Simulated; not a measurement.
# BaYCo2Te5, a composed functional: a self-consistent calculation at fixed positions

Program: an electronic-structure code (development build), plane waves with its own PAW datasets. The cell is a known structure type with other elements put in, at an estimated volume. It was generated, and needn't be a real material.

## Input

Lengths are in Å, energies in eV and positions fractional. Keys for the starting density, mixing and convergence are left out.

```yaml
crystal:
  lattice:
    - [4.947086, 0.0, 0.0]
    - [0.0, 4.947086, 0.0]
    - [0.0, 0.0, 9.535629]
  atoms:
    - { symbol: Ba, position: [0.0, 0.0, 0.0] }
    - { symbol: "Y", position: [0.0, 0.0, 0.5] }
    - { symbol: Co, position: [0.5, 0.5, 0.2593] }
    - { symbol: Co, position: [0.5, 0.5, 0.7407] }
    - { symbol: Te, position: [0.5, 0.5, 0.0] }
    - { symbol: Te, position: [0.0, 0.5, 0.3122] }
    - { symbol: Te, position: [0.5, 0.0, 0.3122] }
    - { symbol: Te, position: [0.0, 0.5, 0.6878] }
    - { symbol: Te, position: [0.5, 0.0, 0.6878] }
kpoints:
  mp_grid: { grid: [4, 4, 2], shift: [0.0, 0.0, 0.5] }
magnetization:
  spin_polarized: false
scf:
  occupations: { method: fermi_dirac }
  lower_state_search: "off"
hamiltonian:
  pseudopotentials: { kind: paw }
  xc: { exchange: { rpbe: 0.67, rpw86: 0.33 }, correlation: vwn5 }
basis:
  ecutwfc: 420
```

## Result

- Free energy: -55602.0071 eV per cell, -6178.0008 eV per atom (its zero depends on the PAW datasets)
- Energy extrapolated to zero smearing: -55601.8852 eV per cell
- Valence electrons: 135
- k-points at the start of the run: 6
- Spin: not polarised

Electrons near each atom are the smooth valence density's integral over a sphere (radii in Å: Ba 1.40, Y 1.40, Co 1.39, Te 1.40). The spheres may overlap, only waves up to 11 Å⁻¹ are summed, and the values aren't ionic charges.

| Atom | Electrons |
|---|---|
| Ba 1 | 7.40 |
| Y 2 | 8.99 |
| Co 3 | 16.86 |
| Co 4 | 16.86 |
| Te 5 | 14.34 |
| Te 6 | 14.37 |
| Te 7 | 14.37 |
| Te 8 | 14.37 |
| Te 9 | 14.37 |

Long-wave Fourier components of the smooth valence density, as its integral over the cell times exp(-iG·r), in electrons:

| h k l | d, Å | Re | Im |
|---|---|---|---|
| 0 0 1 | 9.536 | -11.0 | 0.00 |
| 0 1 0 | 4.947 | -28.8 | 0.00 |
| 1 0 0 | 4.947 | -28.8 | 0.00 |
| 0 0 2 | 4.768 | -39.0 | 0.00 |
| 0 1 1 | 4.391 | -12.3 | 0.00 |
| 0 1 -1 | 4.391 | -12.3 | 0.00 |
| 1 0 1 | 4.391 | -12.3 | 0.00 |
| 1 0 -1 | 4.391 | -12.3 | 0.00 |
| 1 1 0 | 3.498 | 5.53 | 0.00 |
| 1 -1 0 | 3.498 | 5.53 | 0.00 |
| 0 1 2 | 3.433 | 26.5 | 0.00 |
| 0 1 -2 | 3.433 | 26.5 | 0.00 |
| 1 0 2 | 3.433 | 26.5 | 0.00 |
| 1 0 -2 | 3.433 | 26.5 | 0.00 |

This state isn't known to be the ground state.
